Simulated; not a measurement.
# Co2Mn2O6, PBE: a self-consistent calculation at fixed positions

Program: an electronic-structure code (development build), plane waves with its own PAW datasets. The cell is a known structure type with other elements put in, at an estimated volume. It was generated, and needn't be a real material.

## Input

Lengths are in Å, energies in eV and positions fractional. Keys for the starting density, mixing and convergence are left out.

```yaml
crystal:
  lattice:
    - [2.26639976, -4.38638287, 0.0]
    - [2.26639976, -1.60767656, -4.08114475]
    - [5.37788441, 0.0, 0.0]
  atoms:
    - { symbol: Co, position: [0.642, 0.642, 0.074] }
    - { symbol: Co, position: [0.358, 0.358, 0.926] }
    - { symbol: Mn, position: [0.858, 0.858, 0.426] }
    - { symbol: Mn, position: [0.142, 0.142, 0.574] }
    - { symbol: O, position: [0.055, 0.75, 0.75] }
    - { symbol: O, position: [0.445, 0.055, 0.75] }
    - { symbol: O, position: [0.75, 0.445, 0.75] }
    - { symbol: O, position: [0.945, 0.25, 0.25] }
    - { symbol: O, position: [0.555, 0.945, 0.25] }
    - { symbol: O, position: [0.25, 0.555, 0.25] }
kpoints:
  mp_grid: { grid: [5, 5, 4], shift: [0.5, 0.5, 0.0] }
magnetization:
  spin_polarized: false
scf:
  occupations: { method: methfessel_paxton, width: 0.0829 }
hamiltonian:
  pseudopotentials: { kind: paw }
  xc: pbe
basis:
  ecutwfc: 420
```

## Result

- Free energy: -21450.8233 eV per cell, -2145.0823 eV per atom (its zero depends on the PAW datasets)
- Energy extrapolated to zero smearing: -21450.8233 eV per cell
- Valence electrons: 100
- k-points at the start of the run: 51
- Spin: not polarised

Electrons near each atom are the smooth valence density's integral over a sphere (radii in Å: Co 1.39, Mn 1.40, O 0.95). The spheres may overlap, only waves up to 11 Å⁻¹ are summed, and the values aren't ionic charges.

| Atom | Electrons |
|---|---|
| Co 1 | 17.25 |
| Co 2 | 17.25 |
| Mn 3 | 15.26 |
| Mn 4 | 15.26 |
| O 5 | 5.66 |
| O 6 | 5.66 |
| O 7 | 5.66 |
| O 8 | 5.66 |
| O 9 | 5.66 |
| O 10 | 5.66 |

Long-wave Fourier components of the smooth valence density, as its integral over the cell times exp(-iG·r), in electrons:

| h k l | d, Å | Re | Im |
|---|---|---|---|
| 0 0 1 | 4.560 | 3.85 | 0.00 |
| 0 1 0 | 4.081 | -2.73 | 0.00 |
| 1 0 0 | 4.081 | -2.73 | 0.00 |
| 1 1 1 | 4.081 | -2.73 | 0.00 |
| 1 0 1 | 3.626 | -13.6 | 0.00 |
| 0 1 1 | 3.626 | -13.6 | 0.00 |
| 1 1 0 | 3.626 | -13.6 | 0.00 |
| 0 1 -1 | 2.671 | -36.1 | 0.00 |
| 1 0 -1 | 2.671 | -36.1 | 0.00 |
| 1 1 2 | 2.671 | -36.1 | 0.00 |
| 1 2 1 | 2.469 | 29.4 | 0.00 |
| 2 1 1 | 2.469 | 29.4 | 0.00 |
| 1 -1 0 | 2.469 | 29.4 | 0.00 |
| 1 0 2 | 2.305 | 1.06 | 0.00 |

This state isn't known to be the ground state.
